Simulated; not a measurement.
# Si2Nb, r2SCAN: a self-consistent calculation at fixed positions

Program: an electronic-structure code (development build), plane waves with its own PAW datasets. The cell is a known structure type with other elements put in, at an estimated volume. It was generated, and needn't be a real material.

## Input

Lengths are in Å, energies in eV and positions fractional. Keys for the starting density, mixing and convergence are left out.

```yaml
crystal:
  lattice:
    - [3.619191, 0.0, 0.0]
    - [-1.809596, 3.134313, 0.0]
    - [0.0, 0.0, 3.805388]
  atoms:
    - { symbol: Si, position: [0.3333, 0.6667, 0.5] }
    - { symbol: Si, position: [0.6666, 0.3333, 0.5] }
    - { symbol: Nb, position: [0.0, 0.0, 0.0] }
kpoints:
  mp_grid: { grid: [6, 6, 5], shift: [0.0, 0.0, 0.0] }
magnetization:
  spin_polarized: false
scf:
  occupations: { method: fermi_dirac }
  lower_state_search: "off"
hamiltonian:
  pseudopotentials: { kind: paw }
  xc: r2scan
basis:
  ecutwfc: 500
```

## Result

- Free energy: -5840.0428 eV per cell, -1946.6809 eV per atom (its zero depends on the PAW datasets)
- Energy extrapolated to zero smearing: -5840.0085 eV per cell
- Valence electrons: 21
- k-points at the start of the run: 39
- Spin: not polarised

Electrons near each atom are the smooth valence density's integral over a sphere (radii in Å: Si 1.40, Nb 1.40). The spheres may overlap, only waves up to 11 Å⁻¹ are summed, and the values aren't ionic charges.

| Atom | Electrons |
|---|---|
| Si 1 | 4.44 |
| Si 2 | 4.44 |
| Nb 3 | 11.34 |

Long-wave Fourier components of the smooth valence density, as its integral over the cell times exp(-iG·r), in electrons:

| h k l | d, Å | Re | Im |
|---|---|---|---|
| 0 0 1 | 3.805 | 4.72 | 0.00 |
| 0 1 0 | 3.134 | 5.84 | 0.00 |
| 1 0 0 | 3.134 | 5.84 | 0.00 |
| 1 -1 0 | 3.134 | 5.84 | 0.00 |
| 0 1 1 | 2.419 | 5.58 | 0.00 |
| 0 1 -1 | 2.419 | 5.58 | 0.00 |
| 1 0 1 | 2.419 | 5.58 | 0.00 |
| 1 0 -1 | 2.419 | 5.58 | 0.00 |
| 1 -1 1 | 2.419 | 5.58 | 0.00 |
| 1 -1 -1 | 2.419 | 5.58 | 0.00 |
| 0 0 2 | 1.903 | 3.29 | 0.00 |
| 1 1 0 | 1.810 | 2.67 | 0.00 |
| 1 -2 0 | 1.810 | 2.67 | 0.00 |
| 2 -1 0 | 1.810 | 2.67 | 0.00 |

This state isn't known to be the ground state.
